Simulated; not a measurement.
# Si4Cu4Tb3, a composed functional: a self-consistent calculation at fixed positions

Program: an electronic-structure code (development build), plane waves with its own PAW datasets. The cell is a slab in vacuum. It was generated, and needn't be a real material.

## Input

Lengths are in Å, energies in eV and positions fractional. Keys for the starting density, mixing and convergence are left out.

```yaml
crystal:
  lattice:
    - [7.680062, 0.0, 0.0]
    - [-1.686381, 7.66969, 0.0]
    - [0.0, 0.0, 19.64017763]
  atoms:
    - { symbol: Si, position: [0.057734, 0.426349, 0.53999599] }
    - { symbol: Si, position: [0.524382, 0.303107, 0.51516116] }
    - { symbol: Cu, position: [0.238618, 0.178577, 0.55390661] }
    - { symbol: Cu, position: [0.369856, 0.57564, 0.49594453] }
    - { symbol: Cu, position: [0.813571, 0.317659, 0.45067209] }
    - { symbol: Cu, position: [0.129534, 0.646676, 0.43278631] }
    - { symbol: Si, position: [0.542972, 0.79565, 0.56721369] }
    - { symbol: Si, position: [0.075136, 0.940673, 0.46606792] }
    - { symbol: Tb, position: [0.759212, 0.691733, 0.49298385] }
    - { symbol: Tb, position: [0.844712, 0.07428, 0.55180117] }
    - { symbol: Tb, position: [0.472448, 0.989914, 0.44452196] }
kpoints:
  mp_grid: { grid: [3, 3, 1], shift: [0.0, 0.0, 0.0] }
magnetization:
  spin_polarized: false
scf:
  occupations: { method: fermi_dirac, width: 0.028 }
  lower_state_search: "off"
hamiltonian:
  pseudopotentials: { kind: paw }
  xc: { exchange: { rpbe: 0.69, slater: 0.31 }, correlation: pbe }
efield:
  axis: 3
  dipole_correction: true
  amplitude: -0.269
basis:
  ecutwfc: 420
```

## Result

- Free energy: -58454.7776 eV per cell, -5314.0707 eV per atom (its zero depends on the PAW datasets)
- Energy extrapolated to zero smearing: -58454.5568 eV per cell
- Valence electrons: 149
- k-points at the start of the run: 5
- Spin: not polarised

Electrons near each atom are the smooth valence density's integral over a sphere (radii in Å: Si 1.40, Cu 1.40, Tb 1.40). The spheres may overlap, only waves up to 11 Å⁻¹ are summed, and the values aren't ionic charges.

| Atom | Electrons |
|---|---|
| Si 1 | 2.99 |
| Si 2 | 3.12 |
| Cu 3 | 18.34 |
| Cu 4 | 18.46 |
| Cu 5 | 18.31 |
| Cu 6 | 18.27 |
| Si 7 | 3.24 |
| Si 8 | 3.11 |
| Tb 9 | 17.01 |
| Tb 10 | 16.95 |
| Tb 11 | 16.85 |

Long-wave Fourier components of the smooth valence density, as its integral over the cell times exp(-iG·r), in electrons:

| h k l | d, Å | Re | Im |
|---|---|---|---|
| 0 0 1 | 19.640 | -141 | -6.65 |
| 0 0 2 | 9.820 | 118 | 12.3 |
| 0 1 0 | 7.670 | -0.39 | -0.88 |
| 1 0 0 | 7.501 | 1.71 | -0.74 |
| 0 1 1 | 7.144 | 10.9 | 8.38 |
| 0 1 -1 | 7.144 | -8.02 | -7.54 |
| 1 0 1 | 7.007 | -0.69 | 0.57 |
| 1 0 -1 | 7.007 | -1.03 | -0.49 |
| 0 0 3 | 6.547 | -86.5 | -16.1 |
| 1 -1 0 | 6.051 | -12.6 | 15.8 |
| 0 1 2 | 6.045 | -21.6 | -13.6 |
| 0 1 -2 | 6.045 | 12.9 | 15.7 |
| 1 0 2 | 5.961 | -2.47 | 0.51 |
| 1 0 -2 | 5.961 | -0.62 | 3.24 |

This state isn't known to be the ground state.
